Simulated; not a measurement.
# Fe2O2, PBEsol +U: a self-consistent calculation at fixed positions

Program: an electronic-structure code (development build), plane waves with its own PAW datasets. The cell is a known structure type with other elements put in, at an estimated volume. It was generated, and needn't be a real material.

## Input

Lengths are in Å, energies in eV and positions fractional. Keys for the starting density, mixing and convergence are left out.

```yaml
crystal:
  lattice:
    - [2.29652461, 2.29652461, 0.0]
    - [-2.29652461, 2.29652461, 0.0]
    - [0.0, 0.0, 4.59304921]
  atoms:
    - { symbol: Fe, position: [0.0, 0.0, 0.0], spin: 4.0 }
    - { symbol: Fe, position: [0.5, 0.5, 0.5], spin: -4.0 }
    - { symbol: O, position: [0.5, 0.0, 0.25] }
    - { symbol: O, position: [0.0, 0.5, 0.75] }
kpoints:
  mp_grid: { grid: [6, 6, 4], shift: [0.0, 0.0, 0.5] }
magnetization:
  spin_polarized: true
scf:
  occupations: { method: fermi_dirac, width: 0.0247 }
hamiltonian:
  pseudopotentials: { kind: paw }
  xc: pbesol
  hubbard:
    projectors: all-electron-ortho-atomic
    sites: [{ species: Fe, l: d, u_eff: 4.23 }]
basis:
  ecutwfc: 420
```

## Result

- Free energy: -10014.9981 eV per cell, -2503.7495 eV per atom (its zero depends on the PAW datasets)
- Energy extrapolated to zero smearing: -10014.9981 eV per cell
- Valence electrons: 44
- k-points at the start of the run: 72 (the crystal's symmetry wasn't imposed)
- Spin: collinear
- Total spin moment of the cell: about 0.0 μB

Electrons near each atom are the smooth valence density's integral over a sphere (radii in Å: Fe 1.40, O 0.95). The spheres may overlap, only waves up to 11 Å⁻¹ are summed, and the values aren't ionic charges. The spin moments are the program's own, from other spheres that don't overlap.

| Atom | Electrons | Spin moment, μB |
|---|---|---|
| Fe 1 | 15.75 | 3.20 |
| Fe 2 | 15.75 | -3.20 |
| O 3 | 5.74 | 0.00 |
| O 4 | 5.74 | 0.00 |

Long-wave Fourier components of the smooth valence density, as its integral over the cell times exp(-iG·r), in electrons:

| h k l | d, Å | Re | Im |
|---|---|---|---|
| 0 1 1 | 2.652 | 21.0 | -8.28 |
| 0 1 -1 | 2.652 | 21.0 | 8.28 |
| 1 0 1 | 2.652 | 21.0 | 8.28 |
| 1 0 -1 | 2.652 | 21.0 | -8.28 |
| 1 1 0 | 2.296 | 12.0 | 0.00 |
| 1 -1 0 | 2.296 | 12.0 | 0.00 |
| 0 0 2 | 2.296 | 11.8 | 0.00 |
| 1 1 1 | 2.054 | 0.18 | 0.00 |
| 1 1 -1 | 2.054 | 0.18 | 0.00 |
| 1 -1 1 | 2.054 | -0.18 | 0.00 |
| 1 -1 -1 | 2.054 | -0.18 | 0.00 |
| 0 2 0 | 1.624 | 17.8 | 0.00 |
| 2 0 0 | 1.624 | 17.8 | 0.00 |
| 1 1 2 | 1.624 | 17.5 | 0.00 |

This state isn't known to be the ground state.
